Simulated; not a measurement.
# Os4Nd2, r2SCAN: a self-consistent calculation at fixed positions

Program: an electronic-structure code (development build), plane waves with its own PAW datasets. The cell is a known structure type with other elements put in, then strained and with its atoms displaced. It was generated, and needn't be a real material.

## Input

Lengths are in Å, energies in eV and positions fractional. Keys for the starting density, mixing and convergence are left out.

```yaml
crystal:
  lattice:
    - [-0.003949, 3.905052, 3.836572]
    - [3.837489, -0.034592, 3.867215]
    - [3.858475, 3.956681, -0.055578]
  atoms:
    - { symbol: Os, position: [0.64434, 0.598492, 0.638739] }
    - { symbol: Os, position: [0.123495, 0.627039, 0.627339] }
    - { symbol: Os, position: [0.646223, 0.622135, 0.138169] }
    - { symbol: Os, position: [0.661104, 0.101364, 0.587459] }
    - { symbol: Nd, position: [0.046486, 0.990405, 0.975622] }
    - { symbol: Nd, position: [0.257672, 0.227304, 0.243241] }
kpoints:
  mp_grid: { grid: [4, 4, 4], shift: [0.5, 0.0, 0.5] }
magnetization:
  spin_polarized: false
scf:
  occupations: { method: fermi_dirac }
  lower_state_search: standard
hamiltonian:
  pseudopotentials: { kind: paw }
  xc: r2scan
basis:
  ecutwfc: 500
```

## Result

- Free energy: -60276.2218 eV per cell, -10046.0370 eV per atom (its zero depends on the PAW datasets)
- Energy extrapolated to zero smearing: -60275.8643 eV per cell
- Valence electrons: 92
- k-points at the start of the run: 32
- Spin: not polarised

Electrons near each atom are the smooth valence density's integral over a sphere (radii in Å: Os 1.40, Nd 1.40). The spheres may overlap, only waves up to 11 Å⁻¹ are summed, and the values aren't ionic charges.

| Atom | Electrons |
|---|---|
| Os 1 | 14.83 |
| Os 2 | 14.86 |
| Os 3 | 14.81 |
| Os 4 | 14.86 |
| Nd 5 | 11.60 |
| Nd 6 | 11.60 |

Long-wave Fourier components of the smooth valence density, as the integral over the cell of the density times exp(-iG·r), in electrons:

| h k l | d, Å | Re | Im |
|---|---|---|---|
| 0 0 1 | 4.543 | -9.11 | 7.14 |
| 0 1 0 | 4.510 | -6.57 | 8.22 |
| 1 0 0 | 4.464 | -4.02 | 8.86 |
| 1 1 1 | 4.458 | -8.96 | -8.16 |
| 1 0 1 | 3.947 | 0.18 | -1.18 |
| 1 1 0 | 3.879 | -0.06 | -2.75 |
| 0 1 1 | 3.850 | -2.97 | -0.55 |
| 0 1 -1 | 2.798 | 11.4 | 2.02 |
| 1 1 2 | 2.762 | 11.1 | 7.79 |
| 1 -1 0 | 2.750 | 11.0 | -3.81 |
| 1 0 -1 | 2.741 | 9.87 | -6.78 |
| 2 1 1 | 2.737 | 10.5 | -3.41 |
| 1 2 1 | 2.724 | 11.3 | -3.74 |
| 1 0 2 | 2.390 | 15.2 | 12.2 |

This state isn't known to be the ground state. Spin polarisation was switched off, and a magnetic state may lie much lower.
